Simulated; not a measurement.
# AuYb, PBE: a self-consistent calculation at fixed positions

Program: an electronic-structure code (development build), plane waves with its own PAW datasets. The cell is a crystal's, with a point defect. It was generated, and needn't be a real material.

## Input

Lengths are in Å, energies in eV and positions fractional. Keys for the starting density, mixing and convergence are left out.

```yaml
crystal:
  lattice:
    - [3.480606, -0.018436, -0.004394]
    - [-0.018436, 3.535828, 0.050095]
    - [-0.004394, 0.050095, 3.455057]
  atoms:
    - { symbol: Au, position: [0.892425, 0.993837, 0.997629] }
    - { symbol: Yb, position: [0.537496, 0.503152, 0.513255] }
kpoints:
  mp_grid: { grid: [5, 5, 5], shift: [0.0, 0.0, 0.5] }
magnetization:
  spin_polarized: false
scf:
  occupations: { method: fermi_dirac }
  lower_state_search: "off"
hamiltonian:
  pseudopotentials: { kind: paw }
  xc: pbe
basis:
  ecutwfc: 420
```

## Result

- Free energy: -26945.4101 eV per cell, -13472.7050 eV per atom (its zero depends on the PAW datasets)
- Energy extrapolated to zero smearing: -26945.3500 eV per cell
- Valence electrons: 43
- k-points at the start of the run: 63
- Spin: not polarised

Electrons near each atom are the smooth valence density's integral over a sphere (radii in Å: Au 1.40, Yb 1.40). The spheres may overlap, only waves up to 11 Å⁻¹ are summed, and the values aren't ionic charges.

| Atom | Electrons |
|---|---|
| Au 1 | 18.00 |
| Yb 2 | 22.23 |

Long-wave Fourier components of the smooth valence density, as the integral over the cell of the density times exp(-iG·r), in electrons:

| h k l | d, Å | Re | Im |
|---|---|---|---|
| 0 1 0 | 3.535 | -4.61 | 0.88 |
| 1 0 0 | 3.481 | -7.07 | 12.5 |
| 0 0 1 | 3.454 | -4.55 | 1.68 |
| 0 1 1 | 2.506 | 24.2 | -0.97 |
| 1 -1 0 | 2.493 | 21.9 | 2.63 |
| 1 1 0 | 2.467 | 21.1 | 2.61 |
| 1 0 -1 | 2.454 | 21.6 | 3.63 |
| 1 0 1 | 2.449 | 20.8 | 1.53 |
| 0 1 -1 | 2.436 | 23.6 | 1.13 |
| 1 -1 -1 | 2.043 | -6.25 | 5.83 |
| 1 1 1 | 2.025 | -6.13 | 8.76 |
| 1 -1 1 | 2.001 | -5.89 | 7.74 |
| 1 1 -1 | 1.990 | -6.43 | 6.48 |
| 0 2 0 | 1.767 | 15.8 | 0.03 |

This state isn't known to be the ground state.
